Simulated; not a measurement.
# O10Pb4Cr2, PBE +U: a self-consistent calculation at fixed positions

Program: an electronic-structure code (development build), plane waves with its own PAW datasets. The cell matches entry 1542231 of the Crystallography Open Database, at 1.021 times its volume per atom.

## Input

Lengths are in Å, energies in eV and positions fractional. Keys for the starting density, mixing and convergence are left out.

```yaml
crystal:
  lattice:
    - [7.05203007, 2.84168478, 0.0]
    - [7.05203007, -2.84168478, 0.0]
    - [3.059726, 0.0, -6.46413938]
  atoms:
    - { symbol: O, position: [0.0894, 0.6152, 0.7757] }
    - { symbol: O, position: [0.3848, 0.9106, 0.2243] }
    - { symbol: O, position: [0.9106, 0.3848, 0.2243] }
    - { symbol: O, position: [0.6152, 0.0894, 0.7757] }
    - { symbol: Pb, position: [0.1438, 0.1438, 0.8854] }
    - { symbol: Pb, position: [0.8562, 0.8562, 0.1146] }
    - { symbol: Pb, position: [0.5203, 0.5203, 0.7308] }
    - { symbol: Pb, position: [0.4797, 0.4797, 0.2692] }
    - { symbol: Cr, position: [0.8298, 0.8298, 0.6615] }
    - { symbol: Cr, position: [0.1702, 0.1702, 0.3385] }
    - { symbol: O, position: [0.254, 0.746, 0.0] }
    - { symbol: O, position: [0.746, 0.254, 0.0] }
    - { symbol: O, position: [0.0911, 0.0911, 0.5934] }
    - { symbol: O, position: [0.9089, 0.9089, 0.4066] }
    - { symbol: O, position: [0.7039, 0.7039, 0.7013] }
    - { symbol: O, position: [0.2961, 0.2961, 0.2987] }
kpoints:
  mp_grid: { grid: [4, 4, 3], shift: [0.0, 0.0, 0.5] }
magnetization:
  spin_polarized: true
scf:
  occupations: { method: fermi_dirac }
hamiltonian:
  pseudopotentials: { kind: paw }
  xc: pbe
  hubbard:
    projectors: all-electron-ortho-atomic
    sites:
      - { species: Cr, l: d, u_eff: 3.67 }
      - { species: O, l: p, u_eff: 5.51 }
basis:
  ecutwfc: 420
```

## Result

- Free energy: -60020.9341 eV per cell, -3751.3084 eV per atom (its zero depends on the PAW datasets)
- Energy extrapolated to zero smearing: -60020.9322 eV per cell
- Valence electrons: 144
- k-points at the start of the run: 17
- Spin: collinear, with every site's spin moment under 0.01 μB

Electrons near each atom are the smooth valence density's integral over a sphere (radii in Å: O 0.95, Pb 1.40, Cr 1.40). The spheres may overlap, only waves up to 11 Å⁻¹ are summed, and the values aren't ionic charges.

| Atom | Electrons |
|---|---|
| O 1 | 5.69 |
| O 2 | 5.69 |
| O 3 | 5.69 |
| O 4 | 5.69 |
| Pb 5 | 11.78 |
| Pb 6 | 11.78 |
| Pb 7 | 11.82 |
| Pb 8 | 11.82 |
| Cr 9 | 16.27 |
| Cr 10 | 16.27 |
| O 11 | 5.72 |
| O 12 | 5.72 |
| O 13 | 5.71 |
| O 14 | 5.71 |
| O 15 | 5.72 |
| O 16 | 5.72 |

Long-wave Fourier components of the smooth valence density, as its integral over the cell times exp(-iG·r), in electrons:

| h k l | d, Å | Re | Im |
|---|---|---|---|
| 0 0 1 | 6.464 | 4.05 | 0.00 |
| 1 1 0 | 6.374 | 4.22 | 0.00 |
| 1 1 1 | 6.000 | 2.70 | 0.00 |
| 0 1 0 | 5.191 | 10.0 | 0.00 |
| 1 0 0 | 5.191 | 10.0 | 0.00 |
| 0 1 1 | 4.443 | -17.0 | 0.00 |
| 1 0 1 | 4.443 | -17.0 | 0.00 |
| 1 1 -1 | 3.798 | 16.2 | 0.00 |
| 0 1 -1 | 3.742 | 14.7 | 0.00 |
| 1 0 -1 | 3.742 | 14.7 | 0.00 |
| 1 1 2 | 3.562 | 25.2 | 0.00 |
| 1 2 1 | 3.555 | 9.48 | 0.00 |
| 2 1 1 | 3.555 | 9.48 | 0.00 |
| 2 2 1 | 3.517 | 27.2 | 0.00 |

This state isn't known to be the ground state.
